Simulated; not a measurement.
# Sb3Ce3Pd3, PBE: a self-consistent calculation at fixed positions

Program: an electronic-structure code (development build), plane waves with its own PAW datasets. The cell is a known structure type with other elements put in, then strained and with its atoms displaced. It was generated, and needn't be a real material.

## Input

Lengths are in Å, energies in eV and positions fractional. Keys for the starting density, mixing and convergence are left out.

```yaml
crystal:
  lattice:
    - [3.932055, 7.056465, 0.057111]
    - [-4.041204, 7.119482, -0.067033]
    - [0.064767, -0.002989, 4.184308]
  atoms:
    - { symbol: Sb, position: [0.197683, 0.759199, 0.499596] }
    - { symbol: Sb, position: [0.747927, 0.994994, 0.482234] }
    - { symbol: Sb, position: [0.002288, 0.250288, 0.50496] }
    - { symbol: Ce, position: [0.579494, 0.422772, 0.98152] }
    - { symbol: Ce, position: [0.457049, 0.994635, 0.99168] }
    - { symbol: Ce, position: [0.948678, 0.612905, 0.997884] }
    - { symbol: Pd, position: [0.327174, 0.326432, 0.470952] }
    - { symbol: Pd, position: [0.655518, 0.675941, 0.470473] }
    - { symbol: Pd, position: [0.016727, 0.957945, 0.004541] }
kpoints:
  mp_grid: { grid: [3, 3, 4], shift: [0.0, 0.0, 0.0] }
magnetization:
  spin_polarized: false
scf:
  occupations: { method: fermi_dirac }
  lower_state_search: "off"
hamiltonian:
  pseudopotentials: { kind: paw }
  xc: pbe
basis:
  ecutwfc: 420
```

## Result

- Free energy: -60104.8104 eV per cell, -6678.3123 eV per atom (its zero depends on the PAW datasets)
- Energy extrapolated to zero smearing: -60104.3866 eV per cell
- Valence electrons: 135
- k-points at the start of the run: 19
- Spin: not polarised

Electrons near each atom are the smooth valence density's integral over a sphere (radii in Å: Sb 1.40, Ce 1.40, Pd 1.40). The spheres may overlap, only waves up to 11 Å⁻¹ are summed, and the values aren't ionic charges.

| Atom | Electrons |
|---|---|
| Sb 1 | 13.15 |
| Sb 2 | 13.17 |
| Sb 3 | 13.02 |
| Ce 4 | 9.22 |
| Ce 5 | 9.31 |
| Ce 6 | 9.31 |
| Pd 7 | 17.16 |
| Pd 8 | 17.27 |
| Pd 9 | 17.36 |

Long-wave Fourier components of the smooth valence density, as its integral over the cell times exp(-iG·r), in electrons:

| h k l | d, Å | Re | Im |
|---|---|---|---|
| 1 1 0 | 7.087 | 2.17 | 6.00 |
| 0 1 0 | 6.994 | 8.70 | 6.96 |
| 1 0 0 | 6.901 | 8.26 | 3.05 |
| 0 0 1 | 4.183 | -26.1 | -5.31 |
| 1 2 0 | 4.092 | 17.4 | 17.4 |
| 2 1 0 | 4.037 | 30.0 | -9.64 |
| 1 -1 0 | 3.985 | 24.9 | 1.46 |
| 0 1 -1 | 3.634 | 9.37 | 4.13 |
| 1 0 1 | 3.620 | 8.66 | 3.82 |
| 1 1 -1 | 3.604 | 10.9 | -2.05 |
| 1 1 1 | 3.601 | 13.8 | 3.05 |
| 0 1 1 | 3.547 | 10.9 | 4.75 |
| 2 2 0 | 3.544 | 4.23 | 6.63 |
| 1 0 -1 | 3.536 | 7.30 | 0.49 |

This state isn't known to be the ground state.
